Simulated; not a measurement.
# SmNb, a composed functional: a self-consistent calculation at fixed positions

Program: an electronic-structure code (development build), plane waves with its own PAW datasets. The cell is a known structure type with other elements put in, then strained and with its atoms displaced. It was generated, and needn't be a real material.

## Input

Lengths are in Å, energies in eV and positions fractional. Keys for the starting density, mixing and convergence are left out.

```yaml
crystal:
  lattice:
    - [3.848229, -0.037604, -0.041466]
    - [-0.037604, 3.999505, -0.096389]
    - [-0.041466, -0.096389, 3.914663]
  atoms:
    - { symbol: Sm, position: [0.395706, 0.511852, 0.474308] }
    - { symbol: Nb, position: [0.046069, 0.984632, 0.010416] }
kpoints:
  mp_grid: { grid: [5, 5, 5], shift: [0.0, 0.0, 0.0] }
magnetization:
  spin_polarized: false
scf:
  occupations: { method: tetrahedron }
  lower_state_search: "off"
hamiltonian:
  pseudopotentials: { kind: paw }
  xc: { exchange: { slater: 0.41, pbe: 0.59 }, correlation: lyp }
basis:
  ecutwfc: 420
```

## Result

- Free energy: -12607.7502 eV per cell, -6303.8751 eV per atom (its zero depends on the PAW datasets)
- Valence electrons: 29
- k-points at the start of the run: 63
- Spin: not polarised

Electrons near each atom are the smooth valence density's integral over a sphere (radii in Å: Sm 1.40, Nb 1.40). The spheres may overlap, only waves up to 11 Å⁻¹ are summed, and the values aren't ionic charges.

| Atom | Electrons |
|---|---|
| Sm 1 | 13.76 |
| Nb 2 | 11.09 |

Long-wave Fourier components of the smooth valence density, as its integral over the cell times exp(-iG·r), in electrons:

| h k l | d, Å | Re | Im |
|---|---|---|---|
| 0 1 0 | 3.995 | -2.14 | 1.67 |
| 0 0 1 | 3.910 | -1.99 | -2.32 |
| 1 0 0 | 3.847 | -0.26 | -8.99 |
| 0 1 -1 | 2.866 | 14.3 | -0.90 |
| 1 -1 0 | 2.799 | 11.7 | 3.03 |
| 1 0 -1 | 2.773 | 13.0 | 2.41 |
| 1 1 0 | 2.744 | 12.5 | 3.17 |
| 0 1 1 | 2.729 | 13.7 | 0.86 |
| 1 0 1 | 2.713 | 10.9 | 3.60 |
| 1 1 -1 | 2.300 | -1.09 | -3.20 |
| 1 -1 1 | 2.296 | 0.26 | -6.99 |
| 1 -1 -1 | 2.257 | -0.86 | -4.76 |
| 1 1 1 | 2.196 | -0.14 | -5.13 |
| 0 2 0 | 1.998 | 8.64 | -0.06 |

This state isn't known to be the ground state.
